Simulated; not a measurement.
# Rh2Cr4, PBE: a self-consistent calculation at fixed positions

Program: an electronic-structure code (development build), plane waves with its own PAW datasets. The cell is a known structure type with other elements put in, then strained and with its atoms displaced. It was generated, and needn't be a real material.

## Input

Lengths are in Å, energies in eV and positions fractional. Keys for the starting density, mixing and convergence are left out.

```yaml
crystal:
  lattice:
    - [-0.015264, 4.17104, 4.208624]
    - [4.090627, 0.024831, 4.168528]
    - [4.113385, 4.153702, 0.002074]
  atoms:
    - { symbol: Rh, position: [0.995057, 0.996796, 0.033195] }
    - { symbol: Rh, position: [0.240818, 0.249727, 0.253351] }
    - { symbol: Cr, position: [0.58284, 0.63724, 0.634213] }
    - { symbol: Cr, position: [0.111009, 0.610681, 0.634829] }
    - { symbol: Cr, position: [0.63958, 0.621316, 0.130014] }
    - { symbol: Cr, position: [0.639349, 0.11781, 0.621289] }
kpoints:
  mp_grid: { grid: [4, 4, 4], shift: [0.5, 0.0, 0.5] }
magnetization:
  spin_polarized: false
scf:
  occupations: { method: fermi_dirac }
  lower_state_search: "off"
hamiltonian:
  pseudopotentials: { kind: paw }
  xc: pbe
basis:
  ecutwfc: 420
```

## Result

- Free energy: -26303.1532 eV per cell, -4383.8589 eV per atom (its zero depends on the PAW datasets)
- Energy extrapolated to zero smearing: -26302.9043 eV per cell
- Valence electrons: 90
- k-points at the start of the run: 32
- Spin: not polarised

Electrons near each atom are the smooth valence density's integral over a sphere (radii in Å: Rh 1.40, Cr 1.40). The spheres may overlap, only waves up to 11 Å⁻¹ are summed, and the values aren't ionic charges.

| Atom | Electrons |
|---|---|
| Rh 1 | 15.58 |
| Rh 2 | 15.58 |
| Cr 3 | 12.71 |
| Cr 4 | 12.72 |
| Cr 5 | 12.72 |
| Cr 6 | 12.72 |

Long-wave Fourier components of the smooth valence density, as its integral over the cell times exp(-iG·r), in electrons:

| h k l | d, Å | Re | Im |
|---|---|---|---|
| 1 0 0 | 4.818 | -1.30 | 2.70 |
| 1 1 1 | 4.795 | -4.32 | -3.55 |
| 0 0 1 | 4.792 | -2.54 | 0.09 |
| 0 1 0 | 4.757 | -2.34 | 2.80 |
| 1 1 0 | 4.187 | -0.14 | -0.07 |
| 1 0 1 | 4.150 | 2.43 | -2.64 |
| 0 1 1 | 4.109 | -2.08 | -2.13 |
| 2 1 1 | 2.962 | 21.7 | -8.53 |
| 1 0 -1 | 2.946 | 20.3 | 4.35 |
| 0 1 -1 | 2.933 | 20.6 | 3.11 |
| 1 1 2 | 2.923 | 20.4 | -2.57 |
| 1 2 1 | 2.920 | 20.6 | -0.61 |
| 1 -1 0 | 2.917 | 20.4 | 3.92 |
| 2 1 0 | 2.532 | 14.7 | 24.3 |

This state isn't known to be the ground state.
